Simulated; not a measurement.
# Bi2O4Rb2, PBEsol: a self-consistent calculation at fixed positions

Program: an electronic-structure code (development build), plane waves with its own PAW datasets. The cell is a known structure type with other elements put in, at an estimated volume. It was generated, and needn't be a real material.

## Input

Lengths are in Å, energies in eV and positions fractional. Keys for the starting density, mixing and convergence are left out.

```yaml
crystal:
  lattice:
    - [5.188526, 0.0, 0.0]
    - [2.594263, -6.523649, 0.0]
    - [0.0, 0.0, -5.894079]
  atoms:
    - { symbol: Bi, position: [0.0, 0.0, 0.75] }
    - { symbol: Bi, position: [0.0, 0.0, 0.25] }
    - { symbol: O, position: [0.104, 0.792, 0.0] }
    - { symbol: O, position: [0.896, 0.208, 0.5] }
    - { symbol: O, position: [0.896, 0.208, 0.0] }
    - { symbol: O, position: [0.104, 0.792, 0.5] }
    - { symbol: Rb, position: [0.308, 0.384, 0.75] }
    - { symbol: Rb, position: [0.692, 0.616, 0.25] }
kpoints:
  mp_grid: { grid: [4, 3, 3], shift: [0.5, 0.5, 0.0] }
magnetization:
  spin_polarized: false
scf:
  occupations: { method: fermi_dirac }
  lower_state_search: "off"
hamiltonian:
  pseudopotentials: { kind: paw }
  xc: pbesol
basis:
  ecutwfc: 420
```

## Result

- Free energy: -33154.1853 eV per cell, -4144.2732 eV per atom (its zero depends on the PAW datasets)
- Energy extrapolated to zero smearing: -33154.0870 eV per cell
- Valence electrons: 72
- k-points at the start of the run: 12
- Spin: not polarised

Electrons near each atom are the smooth valence density's integral over a sphere (radii in Å: Bi 1.40, O 0.95, Rb 1.40). The spheres may overlap, only waves up to 11 Å⁻¹ are summed, and the values aren't ionic charges.

| Atom | Electrons |
|---|---|
| Bi 1 | 13.51 |
| Bi 2 | 13.51 |
| O 3 | 5.74 |
| O 4 | 5.74 |
| O 5 | 5.74 |
| O 6 | 5.74 |
| Rb 7 | 7.45 |
| Rb 8 | 7.45 |

Long-wave Fourier components of the smooth valence density, as the integral over the cell of the density times exp(-iG·r), in electrons:

| h k l | d, Å | Re | Im |
|---|---|---|---|
| 0 1 0 | 6.524 | 20.5 | 0.00 |
| 1 0 0 | 4.821 | 35.3 | 0.00 |
| 1 1 0 | 4.821 | 35.3 | 0.00 |
| 0 1 1 | 4.373 | 7.98 | 0.00 |
| 0 1 -1 | 4.373 | -7.98 | 0.00 |
| 1 0 1 | 3.732 | 9.89 | 0.00 |
| 1 0 -1 | 3.732 | -9.89 | 0.00 |
| 1 1 1 | 3.732 | -9.89 | 0.00 |
| 1 1 -1 | 3.732 | 9.89 | 0.00 |
| 1 2 0 | 3.333 | 18.2 | 0.00 |
| 1 -1 0 | 3.333 | 18.2 | 0.00 |
| 0 2 0 | 3.262 | 1.63 | 0.00 |
| 0 0 2 | 2.947 | -5.67 | 0.00 |
| 1 2 1 | 2.901 | 3.72 | 0.00 |

This state isn't known to be the ground state.
